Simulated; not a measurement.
# Se4HgBiIn, r2SCAN: a self-consistent calculation at fixed positions

Program: an electronic-structure code (development build), plane waves with its own PAW datasets. The cell is a crystal's, with a point defect. It was generated, and needn't be a real material.

## Input

Lengths are in Å, energies in eV and positions fractional. Keys for the starting density, mixing and convergence are left out.

```yaml
crystal:
  lattice:
    - [0.139072, 5.765747, 0.046375]
    - [5.62801, 0.139072, 0.081691]
    - [2.799922, 2.90494, -5.833218]
  atoms:
    - { symbol: Se, position: [0.379789, 0.407898, 0.717358] }
    - { symbol: Se, position: [0.612258, 0.11505, 0.269359] }
    - { symbol: Se, position: [0.883631, 0.86438, 0.72915] }
    - { symbol: Se, position: [0.183264, 0.619944, 0.25301] }
    - { symbol: Hg, position: [0.002917, 0.987497, 0.994988] }
    - { symbol: Bi, position: [0.733032, 0.242812, 0.509821] }
    - { symbol: In, position: [0.521689, 0.529556, 0.980777] }
kpoints:
  mp_grid: { grid: [4, 4, 3], shift: [0.0, 0.5, 0.0] }
magnetization:
  spin_polarized: false
scf:
  occupations: { method: fermi_dirac }
  lower_state_search: "off"
hamiltonian:
  pseudopotentials: { kind: paw }
  xc: r2scan
basis:
  ecutwfc: 500
```

## Result

- Free energy: -53762.7151 eV per cell, -7680.3879 eV per atom (its zero depends on the PAW datasets)
- Energy extrapolated to zero smearing: -53762.7105 eV per cell
- Valence electrons: 112
- k-points at the start of the run: 24
- Spin: not polarised

Electrons near each atom are the smooth valence density's integral over a sphere (radii in Å: Se 1.40, Hg 1.40, Bi 1.40, In 1.40). The spheres may overlap, only waves up to 11 Å⁻¹ are summed, and the values aren't ionic charges.

| Atom | Electrons |
|---|---|
| Se 1 | 15.25 |
| Se 2 | 15.25 |
| Se 3 | 15.31 |
| Se 4 | 15.21 |
| Hg 5 | 18.63 |
| Bi 6 | 13.15 |
| In 7 | 11.71 |

Long-wave Fourier components of the smooth valence density, as its integral over the cell times exp(-iG·r), in electrons:

| h k l | d, Å | Re | Im |
|---|---|---|---|
| 0 0 1 | 5.895 | 9.21 | 2.18 |
| 1 0 0 | 5.206 | 0.55 | 8.64 |
| 1 0 1 | 5.145 | 5.07 | -6.12 |
| 0 1 0 | 5.130 | 4.76 | -5.11 |
| 0 1 1 | 5.020 | 4.04 | 12.5 |
| 1 1 1 | 4.124 | 13.4 | -6.99 |
| 1 -1 0 | 3.929 | 14.6 | 3.80 |
| 1 1 0 | 3.430 | 35.4 | 45.6 |
| 1 1 2 | 3.330 | 30.1 | -44.0 |
| 1 -1 1 | 3.284 | 31.5 | 44.9 |
| 1 0 -1 | 3.269 | 11.6 | -11.4 |
| 0 1 -1 | 3.264 | 6.94 | 14.6 |
| 1 -1 -1 | 3.255 | 23.8 | -46.0 |
| 1 0 2 | 3.224 | 6.07 | 10.4 |

This state isn't known to be the ground state.
